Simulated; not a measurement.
# O6Ti2Co2, PBE +U: a self-consistent calculation at fixed positions

Program: an electronic-structure code (development build), plane waves with its own PAW datasets. The cell matches entry 1535275 of the Crystallography Open Database, at 1.020 times its volume per atom.

## Input

Lengths are in Å, energies in eV and positions fractional. Keys for the starting density, mixing and convergence are left out.

```yaml
crystal:
  lattice:
    - [5.52150167, 0.0, 0.0]
    - [3.18040912, 4.51353071, 0.0]
    - [3.18040912, 1.64962663, 4.20127298]
  atoms:
    - { symbol: O, position: [0.49, 0.87, 0.28] }
    - { symbol: O, position: [0.28, 0.49, 0.87] }
    - { symbol: O, position: [0.87, 0.28, 0.49] }
    - { symbol: O, position: [0.51, 0.13, 0.72] }
    - { symbol: O, position: [0.72, 0.51, 0.13] }
    - { symbol: O, position: [0.13, 0.72, 0.51] }
    - { symbol: Ti, position: [0.151, 0.151, 0.151], spin: 1.0 }
    - { symbol: Ti, position: [0.849, 0.849, 0.849], spin: 1.0 }
    - { symbol: Co, position: [0.35, 0.35, 0.35], spin: 3.0 }
    - { symbol: Co, position: [0.65, 0.65, 0.65], spin: 3.0 }
kpoints:
  mp_grid: { grid: [4, 4, 4], shift: [0.5, 0.5, 0.5] }
magnetization:
  spin_polarized: true
scf:
  occupations: { method: fermi_dirac }
hamiltonian:
  pseudopotentials: { kind: paw }
  xc: pbe
  hubbard:
    projectors: all-electron-ortho-atomic
    sites:
      - { species: Co, l: d, u_eff: 3.0 }
      - { species: Ti, l: d, u_eff: 2.92 }
basis:
  ecutwfc: 420
```

## Result

- Free energy: -18644.5508 eV per cell, -1864.4551 eV per atom (its zero depends on the PAW datasets)
- Energy extrapolated to zero smearing: -18644.5467 eV per cell
- Valence electrons: 94
- k-points at the start of the run: 32 (the crystal's symmetry wasn't imposed)
- Spin: collinear
- Total spin moment of the cell: about 6.0 μB

Electrons near each atom are the smooth valence density's integral over a sphere (radii in Å: O 0.95, Ti 1.40, Co 1.39). The spheres may overlap, only waves up to 11 Å⁻¹ are summed, and the values aren't ionic charges. The spin moments are the program's own, from other spheres that don't overlap.

| Atom | Electrons | Spin moment, μB |
|---|---|---|
| O 1 | 5.76 | 0.10 |
| O 2 | 5.76 | 0.10 |
| O 3 | 5.76 | 0.10 |
| O 4 | 5.76 | 0.10 |
| O 5 | 5.76 | 0.10 |
| O 6 | 5.76 | 0.10 |
| Ti 7 | 12.44 | 0.03 |
| Ti 8 | 12.44 | 0.03 |
| Co 9 | 16.15 | 2.48 |
| Co 10 | 16.15 | 2.48 |

Long-wave Fourier components of the smooth valence density, as its integral over the cell times exp(-iG·r), in electrons:

| h k l | d, Å | Re | Im |
|---|---|---|---|
| 1 1 1 | 4.676 | -10.6 | 0.00 |
| 1 0 0 | 4.201 | -11.7 | 0.00 |
| 0 0 1 | 4.201 | -11.7 | 0.00 |
| 0 1 0 | 4.201 | -11.7 | 0.00 |
| 0 1 1 | 3.729 | -13.2 | 0.00 |
| 1 1 0 | 3.729 | -13.2 | 0.00 |
| 1 0 1 | 3.729 | -13.2 | 0.00 |
| 2 1 1 | 2.743 | -25.0 | 0.00 |
| 1 1 2 | 2.743 | -25.1 | 0.00 |
| 1 2 1 | 2.743 | -25.0 | 0.00 |
| 1 0 -1 | 2.542 | 24.7 | 0.00 |
| 1 -1 0 | 2.542 | 24.6 | 0.00 |
| 0 1 -1 | 2.542 | 24.6 | 0.00 |
| 1 2 2 | 2.366 | 3.48 | 0.00 |

This state isn't known to be the ground state.
